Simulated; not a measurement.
# Ge8Er4Ir4, a composed functional: a self-consistent calculation at fixed positions

Program: an electronic-structure code (development build), plane waves with its own PAW datasets. The cell is strained, with displaced atoms. It was generated, and needn't be a real material.

## Input

Lengths are in Å, energies in eV and positions fractional. Keys for the starting density, mixing and convergence are left out.

```yaml
crystal:
  lattice:
    - [0.189006, 0.059729, 8.610853]
    - [4.31172, -0.069832, 0.089785]
    - [1.929895, 7.989773, -4.207119]
  atoms:
    - { symbol: Ge, position: [0.590601, 0.398424, 0.188458] }
    - { symbol: Ge, position: [0.410847, 0.595131, 0.820609] }
    - { symbol: Er, position: [0.712631, 0.780806, 0.43243] }
    - { symbol: Er, position: [0.285971, 0.214244, 0.563074] }
    - { symbol: Ge, position: [0.642111, 0.218616, 0.582937] }
    - { symbol: Ge, position: [0.045447, 0.79537, 0.421623] }
    - { symbol: Ge, position: [0.375064, 0.771815, 0.410925] }
    - { symbol: Ge, position: [0.953913, 0.183662, 0.594595] }
    - { symbol: Ir, position: [0.39156, 0.353789, 0.290724] }
    - { symbol: Ir, position: [0.092321, 0.61168, 0.720063] }
    - { symbol: Ir, position: [0.609747, 0.653183, 0.726252] }
    - { symbol: Ir, position: [0.896762, 0.353431, 0.299437] }
    - { symbol: Ge, position: [0.071943, 0.439447, 0.137551] }
    - { symbol: Ge, position: [0.935083, 0.58156, 0.856009] }
    - { symbol: Er, position: [0.269195, 0.994196, 0.997521] }
    - { symbol: Er, position: [0.731635, 0.982598, 0.005922] }
kpoints:
  mp_grid: { grid: [3, 4, 3], shift: [0.0, 0.0, 0.0] }
magnetization:
  spin_polarized: false
scf:
  occupations: { method: gaussian, width: 0.0115 }
  lower_state_search: "off"
hamiltonian:
  pseudopotentials: { kind: paw }
  xc: { exchange: { rpw86: 0.66, slater: 0.34 }, correlation: pbe }
basis:
  ecutwfc: 420
```

## Result

- Free energy: -129782.3497 eV per cell, -8111.3969 eV per atom (its zero depends on the PAW datasets)
- Energy extrapolated to zero smearing: -129782.3448 eV per cell
- Valence electrons: 268
- k-points at the start of the run: 19
- Spin: not polarised

Electrons near each atom are the smooth valence density's integral over a sphere (radii in Å: Ge 1.40, Er 1.40, Ir 1.40). The spheres may overlap, only waves up to 11 Å⁻¹ are summed, and the values aren't ionic charges.

| Atom | Electrons |
|---|---|
| Ge 1 | 13.41 |
| Ge 2 | 13.36 |
| Er 3 | 20.22 |
| Er 4 | 20.15 |
| Ge 5 | 13.26 |
| Ge 6 | 13.27 |
| Ge 7 | 13.35 |
| Ge 8 | 13.38 |
| Ir 9 | 16.35 |
| Ir 10 | 16.37 |
| Ir 11 | 16.23 |
| Ir 12 | 16.24 |
| Ge 13 | 13.21 |
| Ge 14 | 13.50 |
| Er 15 | 19.93 |
| Er 16 | 19.93 |

Long-wave Fourier components of the smooth valence density, as its integral over the cell times exp(-iG·r), in electrons:

| h k l | d, Å | Re | Im |
|---|---|---|---|
| 0 0 1 | 8.051 | -28.5 | 0.57 |
| 1 0 0 | 7.635 | -3.48 | 1.52 |
| 1 0 -1 | 7.543 | -3.50 | -5.30 |
| 1 0 1 | 4.584 | 6.63 | 1.70 |
| 1 0 -2 | 4.524 | 5.89 | 1.26 |
| 2 0 -1 | 4.302 | -24.2 | -5.28 |
| 0 1 0 | 4.195 | -18.4 | 2.67 |
| 0 1 1 | 4.127 | -16.7 | 4.51 |
| 0 0 2 | 4.025 | 13.9 | 5.12 |
| 1 1 0 | 3.920 | -16.9 | 1.33 |
| 2 0 0 | 3.818 | -9.81 | 0.01 |
| 1 -1 -1 | 3.787 | -14.4 | -0.42 |
| 2 0 -2 | 3.772 | -17.0 | -2.25 |
| 1 1 -1 | 3.557 | -3.58 | 3.36 |

This state isn't known to be the ground state.
